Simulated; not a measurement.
# MnNbAs6, a composed functional: a self-consistent calculation at fixed positions

Program: an electronic-structure code (development build), plane waves with its own PAW datasets. The cell is a known structure type with other elements put in, then strained and with its atoms displaced. It was generated, and needn't be a real material.

## Input

Lengths are in Å, energies in eV and positions fractional. Keys for the starting density, mixing and convergence are left out.

```yaml
crystal:
  lattice:
    - [6.420373, -0.009602, 0.0405]
    - [-3.218502, 5.498681, 0.091071]
    - [0.041641, -3.548013, 5.781973]
  atoms:
    - { symbol: Mn, position: [0.493244, 0.973306, 0.472836] }
    - { symbol: Nb, position: [0.987884, 0.980871, 0.989592] }
    - { symbol: As, position: [0.358861, 0.468413, 0.223292] }
    - { symbol: As, position: [0.733867, 0.085107, 0.238231] }
    - { symbol: As, position: [0.145387, 0.897967, 0.257739] }
    - { symbol: As, position: [0.661129, 0.536186, 0.762158] }
    - { symbol: As, position: [0.230395, 0.905759, 0.766988] }
    - { symbol: As, position: [0.873911, 0.079697, 0.743518] }
kpoints:
  mp_grid: { grid: [2, 2, 2], shift: [0, 0, 0] }
magnetization:
  spin_polarized: false
scf:
  occupations: { method: cold, width: 0.0152 }
hamiltonian:
  pseudopotentials: { kind: paw }
  xc: { exchange: pbesol, correlation: pbesol, exx: { coeff: 0.084 } }
basis:
  ecutwfc: 420
```

## Result

The hybrid ran on the mesh above. Its free energy and density were then corrected to a 4×4×3 mesh, by adding the change that a PBEsol run showed between the two meshes.

- Free energy: -37270.3111 eV per cell, -4658.7889 eV per atom (its zero depends on the PAW datasets)
- Valence electrons: 118
- k-points at the start of the run: 8
- Spin: not polarised

Electrons near each atom are the smooth valence density's integral over a sphere (radii in Å: Mn 1.40, Nb 1.40, As 1.40). The spheres may overlap, only waves up to 11 Å⁻¹ are summed, and the values aren't ionic charges.

| Atom | Electrons |
|---|---|
| Mn 1 | 14.58 |
| Nb 2 | 12.31 |
| As 3 | 13.83 |
| As 4 | 13.95 |
| As 5 | 13.87 |
| As 6 | 13.99 |
| As 7 | 14.03 |
| As 8 | 13.98 |

Long-wave Fourier components of the smooth valence density, as its integral over the cell times exp(-iG·r), in electrons:

| h k l | d, Å | Re | Im |
|---|---|---|---|
| 0 0 1 | 5.852 | 1.89 | -1.52 |
| 1 0 0 | 5.326 | -0.57 | 0.20 |
| 1 -1 0 | 5.306 | 6.65 | -1.36 |
| 0 1 -1 | 5.182 | 0.29 | 0.06 |
| 0 1 0 | 4.741 | 40.0 | 5.75 |
| 1 -1 1 | 4.672 | 36.6 | 5.38 |
| 1 0 -1 | 4.618 | 33.8 | -7.67 |
| 1 0 1 | 3.492 | 4.42 | 7.15 |
| 1 -1 -1 | 3.458 | 7.96 | -7.74 |
| 0 1 -2 | 3.364 | 7.36 | -6.70 |
| 2 -1 0 | 3.210 | -10.2 | -1.80 |
| 1 -2 1 | 3.184 | -5.21 | 1.85 |
| 1 1 -1 | 3.175 | -10.9 | 1.02 |
| 0 1 1 | 3.013 | -8.77 | -1.79 |

This state isn't known to be the ground state.
